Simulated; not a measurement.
# Bi2Cm2, a composed functional +U: a self-consistent calculation at fixed positions

Program: an electronic-structure code (development build), plane waves with its own PAW datasets. The cell is strained, with displaced atoms. It was generated, and needn't be a real material.

## Input

Lengths are in Å, energies in eV and positions fractional. Keys for the starting density, mixing and convergence are left out.

```yaml
crystal:
  lattice:
    - [-3.232546, 6.422131, 3.207705]
    - [3.202336, -0.011457, 3.200409]
    - [3.195101, 3.194454, -0.004222]
  atoms:
    - { symbol: Bi, position: [0.99549, 0.033297, 0.996886] }
    - { symbol: Bi, position: [0.508658, 0.519499, 0.993078] }
    - { symbol: Cm, position: [0.248602, 0.777106, 0.498441] }
    - { symbol: Cm, position: [0.734151, 0.227263, 0.532794] }
kpoints:
  mp_grid: { grid: [3, 5, 5], shift: [0.5, 0.0, 0.5] }
magnetization:
  spin_polarized: false
scf:
  occupations: { method: fermi_dirac, width: 0.0413 }
hamiltonian:
  pseudopotentials: { kind: paw }
  xc: { exchange: r2scan, correlation: pbe }
  hubbard:
    projectors: all-electron-ortho-atomic
    sites: [{ species: Cm, l: f, u_eff: 3.56 }]
basis:
  ecutwfc: 500
```

## Result

- Free energy: -57203.9615 eV per cell, -14300.9904 eV per atom (its zero depends on the PAW datasets)
- Energy extrapolated to zero smearing: -57203.9532 eV per cell
- Valence electrons: 66
- k-points at the start of the run: 38
- Spin: not polarised

Electrons near each atom are the smooth valence density's integral over a sphere (radii in Å: Bi 1.40, Cm 1.40). The spheres may overlap, only waves up to 11 Å⁻¹ are summed, and the values aren't ionic charges.

| Atom | Electrons |
|---|---|
| Bi 1 | 13.02 |
| Bi 2 | 13.08 |
| Cm 3 | 15.49 |
| Cm 4 | 15.52 |

Eigenvalues of the Hubbard occupation matrices (for one spin):

- Cm 3 5f: 0.00 0.00 0.00 0.95 0.95 0.96 0.99
- Cm 4 5f: 0.01 0.01 0.01 0.94 0.94 0.95 0.99

Long-wave Fourier components of the smooth valence density, as its integral over the cell times exp(-iG·r), in electrons:

| h k l | d, Å | Re | Im |
|---|---|---|---|
| 1 0 0 | 7.425 | -1.43 | 1.04 |
| 0 1 0 | 3.865 | 3.60 | -0.91 |
| 1 0 1 | 3.860 | -1.53 | 0.66 |
| 0 1 1 | 3.857 | -1.33 | -0.97 |
| 2 0 0 | 3.713 | -3.69 | -3.02 |
| 1 -1 0 | 3.707 | -3.95 | 1.38 |
| 0 0 1 | 3.696 | -3.60 | 2.88 |
| 1 1 1 | 3.689 | -3.92 | -1.51 |
| 1 -1 -1 | 3.206 | 37.1 | 5.45 |
| 2 0 1 | 3.206 | 37.6 | 0.30 |
| 1 1 0 | 3.204 | 36.9 | -2.22 |
| 2 -1 0 | 2.950 | -1.55 | 1.79 |
| 1 0 -1 | 2.942 | 2.92 | 1.28 |
| 2 1 1 | 2.937 | 2.70 | 0.42 |

This state isn't known to be the ground state.
